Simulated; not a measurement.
# RbBH4, revPBE: a self-consistent calculation at fixed positions

Program: an electronic-structure code (development build), plane waves with its own PAW datasets. The cell matches entry 4315654 of the Crystallography Open Database, at 1.007 times its volume per atom.

## Input

Lengths are in Å, energies in eV and positions fractional. Keys for the starting density, mixing and convergence are left out.

```yaml
crystal:
  lattice:
    - [2.690044, 2.572979, 0.0]
    - [2.690044, -2.572979, 0.0]
    - [0.0, 0.0, -3.918677]
  atoms:
    - { symbol: Rb, position: [0.0, 0.0, 0.0] }
    - { symbol: B, position: [0.5, 0.5, 0.5] }
    - { symbol: H, position: [0.501, 0.259, 0.673] }
    - { symbol: H, position: [0.499, 0.741, 0.673] }
    - { symbol: H, position: [0.259, 0.501, 0.327] }
    - { symbol: H, position: [0.741, 0.499, 0.327] }
kpoints:
  mp_grid: { grid: [5, 5, 5], shift: [0.5, 0.5, 0.5] }
magnetization:
  spin_polarized: false
scf:
  occupations: { method: fermi_dirac }
  lower_state_search: "off"
hamiltonian:
  pseudopotentials: { kind: paw }
  xc: revpbe
basis:
  ecutwfc: 420
```

## Result

- Free energy: -3493.2701 eV per cell, -582.2117 eV per atom (its zero depends on the PAW datasets)
- Energy extrapolated to zero smearing: -3493.2701 eV per cell
- Valence electrons: 16
- k-points at the start of the run: 27
- Spin: not polarised

Electrons near each atom are the smooth valence density's integral over a sphere (radii in Å: Rb 1.40, B 1.15, H 0.66). The spheres may overlap, only waves up to 11 Å⁻¹ are summed, and the values aren't ionic charges.

| Atom | Electrons |
|---|---|
| Rb 1 | 7.55 |
| B 2 | 4.10 |
| H 3 | 0.88 |
| H 4 | 0.88 |
| H 5 | 0.88 |
| H 6 | 0.88 |

Long-wave Fourier components of the smooth valence density, as its integral over the cell times exp(-iG·r), in electrons:

| h k l | d, Å | Re | Im |
|---|---|---|---|
| 0 0 1 | 3.919 | 1.87 | 0.00 |
| 0 1 0 | 3.719 | 1.55 | 0.00 |
| 1 0 0 | 3.719 | 1.55 | 0.00 |
| 0 1 1 | 2.697 | 5.53 | 1.15 |
| 0 1 -1 | 2.697 | 5.53 | -1.15 |
| 1 0 1 | 2.697 | 5.53 | -1.15 |
| 1 0 -1 | 2.697 | 5.53 | 1.15 |
| 1 1 0 | 2.690 | 5.07 | 0.00 |
| 1 -1 0 | 2.573 | 4.65 | 0.00 |
| 1 1 1 | 2.218 | 1.64 | 0.00 |
| 1 1 -1 | 2.218 | 1.64 | 0.00 |
| 1 -1 1 | 2.151 | 1.54 | 0.00 |
| 1 -1 -1 | 2.151 | 1.54 | 0.00 |
| 0 0 2 | 1.959 | 1.21 | 0.00 |

This state isn't known to be the ground state.
